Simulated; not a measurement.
# ZnGeTb2, PBE: a self-consistent calculation at fixed positions

Program: an electronic-structure code (development build), plane waves with its own PAW datasets. The cell is a known structure type with other elements put in, then strained and with its atoms displaced. It was generated, and needn't be a real material.

## Input

Lengths are in Å, energies in eV and positions fractional. Keys for the starting density, mixing and convergence are left out.

```yaml
crystal:
  lattice:
    - [-0.085802, 3.630609, 3.471189]
    - [3.541242, -0.087187, 3.472573]
    - [3.471006, 3.561757, -0.016951]
  atoms:
    - { symbol: Zn, position: [0.785411, 0.786769, 0.729023] }
    - { symbol: Ge, position: [0.419983, 0.614444, 0.492825] }
    - { symbol: Tb, position: [0.99664, 0.964897, 0.990355] }
    - { symbol: Tb, position: [0.271099, 0.222799, 0.265022] }
kpoints:
  mp_grid: { grid: [4, 4, 5], shift: [0.5, 0.0, 0.0] }
magnetization:
  spin_polarized: false
scf:
  occupations: { method: fermi_dirac }
  lower_state_search: "off"
hamiltonian:
  pseudopotentials: { kind: paw }
  xc: pbe
basis:
  ecutwfc: 420
```

## Result

- Free energy: -27491.5541 eV per cell, -6872.8885 eV per atom (its zero depends on the PAW datasets)
- Energy extrapolated to zero smearing: -27490.8702 eV per cell
- Valence electrons: 64
- k-points at the start of the run: 40
- Spin: not polarised

Electrons near each atom are the smooth valence density's integral over a sphere (radii in Å: Zn 1.40, Ge 1.40, Tb 1.40). The spheres may overlap, only waves up to 11 Å⁻¹ are summed, and the values aren't ionic charges.

| Atom | Electrons |
|---|---|
| Zn 1 | 11.23 |
| Ge 2 | 12.97 |
| Tb 3 | 17.08 |
| Tb 4 | 17.15 |

Long-wave Fourier components of the smooth valence density, as its integral over the cell times exp(-iG·r), in electrons:

| h k l | d, Å | Re | Im |
|---|---|---|---|
| 0 1 0 | 4.163 | 10.2 | 6.13 |
| 1 0 0 | 4.161 | 4.59 | -9.79 |
| 0 0 1 | 4.059 | 0.19 | -4.05 |
| 1 1 1 | 4.033 | 0.03 | 11.0 |
| 1 0 1 | 3.637 | 0.19 | 10.6 |
| 0 1 1 | 3.546 | -1.38 | -3.05 |
| 1 1 0 | 3.480 | 1.71 | 4.35 |
| 1 -1 0 | 2.596 | 30.7 | 3.21 |
| 0 1 -1 | 2.521 | 32.8 | -4.41 |
| 2 1 1 | 2.508 | 34.0 | 0.19 |
| 1 0 -1 | 2.490 | 34.6 | 0.41 |
| 1 1 2 | 2.486 | 34.9 | -0.49 |
| 1 2 1 | 2.478 | 29.9 | -4.44 |
| 1 -1 1 | 2.208 | 2.07 | -9.88 |

This state isn't known to be the ground state.
